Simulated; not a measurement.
# Ni5Y, r2SCAN: a self-consistent calculation at fixed positions

Program: an electronic-structure code (development build), plane waves with its own PAW datasets. The cell is a known structure type with other elements put in, at an estimated volume. It was generated, and needn't be a real material.

## Input

Lengths are in Å, energies in eV and positions fractional. Keys for the starting density, mixing and convergence are left out.

```yaml
crystal:
  lattice:
    - [2.4617801, 4.26392458, 0.0]
    - [-2.4617801, 4.26392458, 0.0]
    - [0.0, 0.0, 3.95235406]
  atoms:
    - { symbol: Ni, position: [0.5, 0.5, 0.5] }
    - { symbol: Ni, position: [0.5, 0.0, 0.5] }
    - { symbol: Ni, position: [0.0, 0.5, 0.5] }
    - { symbol: Ni, position: [0.3333, 0.3334, 0.0] }
    - { symbol: Ni, position: [0.6666, 0.6667, 0.0] }
    - { symbol: "Y", position: [0.0, 0.0, 0.0] }
kpoints:
  mp_grid: { grid: [4, 4, 5], shift: [0.0, 0.0, 0.0] }
magnetization:
  spin_polarized: false
scf:
  occupations: { method: fermi_dirac }
  lower_state_search: "off"
hamiltonian:
  pseudopotentials: { kind: paw }
  xc: r2scan
basis:
  ecutwfc: 500
```

## Result

- Free energy: -33087.8773 eV per cell, -5514.6462 eV per atom (its zero depends on the PAW datasets)
- Energy extrapolated to zero smearing: -33087.7545 eV per cell
- Valence electrons: 101
- k-points at the start of the run: 21
- Spin: not polarised

Electrons near each atom are the smooth valence density's integral over a sphere (radii in Å: Ni 1.38, Y 1.40). The spheres may overlap, only waves up to 11 Å⁻¹ are summed, and the values aren't ionic charges.

| Atom | Electrons |
|---|---|
| Ni 1 | 17.90 |
| Ni 2 | 17.90 |
| Ni 3 | 17.90 |
| Ni 4 | 17.91 |
| Ni 5 | 17.91 |
| Y 6 | 8.84 |

Long-wave Fourier components of the smooth valence density, as its integral over the cell times exp(-iG·r), in electrons:

| h k l | d, Å | Re | Im |
|---|---|---|---|
| 0 1 0 | 4.264 | -23.9 | 0.00 |
| 1 0 0 | 4.264 | -23.9 | 0.00 |
| 1 1 0 | 4.264 | -23.9 | 0.00 |
| 0 0 1 | 3.952 | -8.28 | 0.00 |
| 0 1 1 | 2.899 | 5.01 | 0.00 |
| 0 1 -1 | 2.899 | 5.01 | 0.00 |
| 1 0 1 | 2.899 | 5.01 | 0.00 |
| 1 0 -1 | 2.899 | 5.01 | 0.00 |
| 1 1 1 | 2.899 | 5.02 | 0.00 |
| 1 1 -1 | 2.899 | 5.02 | 0.00 |
| 1 -1 0 | 2.462 | 16.1 | 0.02 |
| 1 2 0 | 2.462 | 16.1 | -0.01 |
| 2 1 0 | 2.462 | 16.1 | 0.01 |
| 0 2 0 | 2.132 | 25.2 | 0.01 |

This state isn't known to be the ground state.
